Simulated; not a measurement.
# YKS2, PBE: a self-consistent calculation at fixed positions

Program: an electronic-structure code (development build), plane waves with its own PAW datasets. The cell is a known structure type with other elements put in, at an estimated volume. It was generated, and needn't be a real material.

## Input

Lengths are in Å, energies in eV and positions fractional. Keys for the starting density, mixing and convergence are left out.

```yaml
crystal:
  lattice:
    - [4.030252, 0.0, 0.0]
    - [-2.015126, 3.490307, 0.0]
    - [-2.015126, 1.163436, 7.582283]
  atoms:
    - { symbol: "Y", position: [0.5, 0.5, 0.5] }
    - { symbol: K, position: [0.0, 0.0, 0.0] }
    - { symbol: S, position: [0.2309, 0.7691, 0.6927] }
    - { symbol: S, position: [0.7691, 0.2309, 0.3073] }
kpoints:
  mp_grid: { grid: [5, 5, 3], shift: [0.5, 0.5, 0.0] }
magnetization:
  spin_polarized: false
scf:
  occupations: { method: cold, width: 0.0558 }
  lower_state_search: "off"
hamiltonian:
  pseudopotentials: { kind: paw }
  xc: pbe
basis:
  ecutwfc: 420
```

## Result

- Free energy: -7198.2089 eV per cell, -1799.5522 eV per atom (its zero depends on the PAW datasets)
- Energy extrapolated to zero smearing: -7198.2089 eV per cell
- Valence electrons: 32
- k-points at the start of the run: 24
- Spin: not polarised

Electrons near each atom are the smooth valence density's integral over a sphere (radii in Å: Y 1.40, K 1.40, S 1.32). The spheres may overlap, only waves up to 11 Å⁻¹ are summed, and the values aren't ionic charges.

| Atom | Electrons |
|---|---|
| Y 1 | 8.83 |
| K 2 | 7.83 |
| S 3 | 5.39 |
| S 4 | 5.39 |

Long-wave Fourier components of the smooth valence density, as its integral over the cell times exp(-iG·r), in electrons:

| h k l | d, Å | Re | Im |
|---|---|---|---|
| 0 0 1 | 7.582 | -5.33 | 0.00 |
| 0 0 2 | 3.791 | 6.90 | 0.00 |
| 1 0 0 | 3.450 | 0.48 | 0.00 |
| 1 -1 -1 | 3.450 | 0.48 | 0.00 |
| 0 1 0 | 3.450 | 0.48 | 0.00 |
| 1 0 -1 | 3.337 | 5.16 | 0.00 |
| 1 -1 0 | 3.337 | 5.16 | 0.00 |
| 0 1 1 | 3.337 | 5.16 | 0.00 |
| 1 0 1 | 2.975 | 14.9 | 0.00 |
| 1 -1 -2 | 2.975 | 14.9 | 0.00 |
| 0 1 -1 | 2.975 | 14.9 | 0.00 |
| 1 0 -2 | 2.769 | 2.52 | 0.00 |
| 1 -1 1 | 2.769 | 2.52 | 0.00 |
| 0 1 2 | 2.769 | 2.52 | 0.00 |

This state isn't known to be the ground state.
